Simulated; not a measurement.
# Si2Ti6B, PBEsol: a self-consistent calculation at fixed positions

Program: an electronic-structure code (development build), plane waves with its own PAW datasets. The cell matches entry 1511329 of the Crystallography Open Database, at 1.011 times its volume per atom.

## Input

Lengths are in Å, energies in eV and positions fractional. Keys for the starting density, mixing and convergence are left out.

```yaml
crystal:
  lattice:
    - [3.412988, 5.911466, 0.0]
    - [-3.412988, 5.911466, 0.0]
    - [0.0, 0.0, 3.349721]
  atoms:
    - { symbol: Si, position: [0.3333, 0.3334, 0.5] }
    - { symbol: Si, position: [0.6667, 0.6666, 0.5] }
    - { symbol: Ti, position: [0.5996, 0.4004, 0.0] }
    - { symbol: Ti, position: [0.4004, 0.0, 0.0] }
    - { symbol: Ti, position: [0.0, 0.5996, 0.0] }
    - { symbol: Ti, position: [0.2418, 0.7582, 0.5] }
    - { symbol: Ti, position: [0.7582, 0.0, 0.5] }
    - { symbol: Ti, position: [0.0, 0.2418, 0.5] }
    - { symbol: B, position: [0.0, 0.0, 0.0] }
kpoints:
  mp_grid: { grid: [3, 3, 5], shift: [0.0, 0.0, 0.0] }
magnetization:
  spin_polarized: false
scf:
  occupations: { method: fermi_dirac }
  lower_state_search: "off"
hamiltonian:
  pseudopotentials: { kind: paw }
  xc: pbesol
basis:
  ecutwfc: 420
```

## Result

- Free energy: -16245.3526 eV per cell, -1805.0392 eV per atom (its zero depends on the PAW datasets)
- Energy extrapolated to zero smearing: -16245.2417 eV per cell
- Valence electrons: 83
- k-points at the start of the run: 12
- Spin: not polarised

Electrons near each atom are the smooth valence density's integral over a sphere (radii in Å: Si 1.40, Ti 1.40, B 1.15). The spheres may overlap, only waves up to 11 Å⁻¹ are summed, and the values aren't ionic charges.

| Atom | Electrons |
|---|---|
| Si 1 | 3.60 |
| Si 2 | 3.60 |
| Ti 3 | 10.94 |
| Ti 4 | 10.94 |
| Ti 5 | 10.94 |
| Ti 6 | 11.07 |
| Ti 7 | 11.07 |
| Ti 8 | 11.07 |
| B 9 | 2.81 |

Long-wave Fourier components of the smooth valence density, as its integral over the cell times exp(-iG·r), in electrons:

| h k l | d, Å | Re | Im |
|---|---|---|---|
| 0 1 0 | 5.912 | 4.58 | 0.00 |
| 1 0 0 | 5.912 | 4.58 | 0.00 |
| 1 1 0 | 5.912 | 4.58 | 0.00 |
| 1 2 0 | 3.413 | -12.9 | -1.85 |
| 1 -1 0 | 3.413 | -12.9 | -1.85 |
| 2 1 0 | 3.413 | -12.9 | 1.85 |
| 0 0 1 | 3.350 | -1.32 | 0.00 |
| 0 2 0 | 2.956 | 4.94 | 0.00 |
| 2 0 0 | 2.956 | 4.94 | 0.00 |
| 2 2 0 | 2.956 | 4.94 | 0.00 |
| 0 1 1 | 2.914 | -9.93 | 0.00 |
| 0 1 -1 | 2.914 | -9.93 | 0.00 |
| 1 0 1 | 2.914 | -9.94 | 0.00 |
| 1 0 -1 | 2.914 | -9.94 | 0.00 |

This state isn't known to be the ground state.
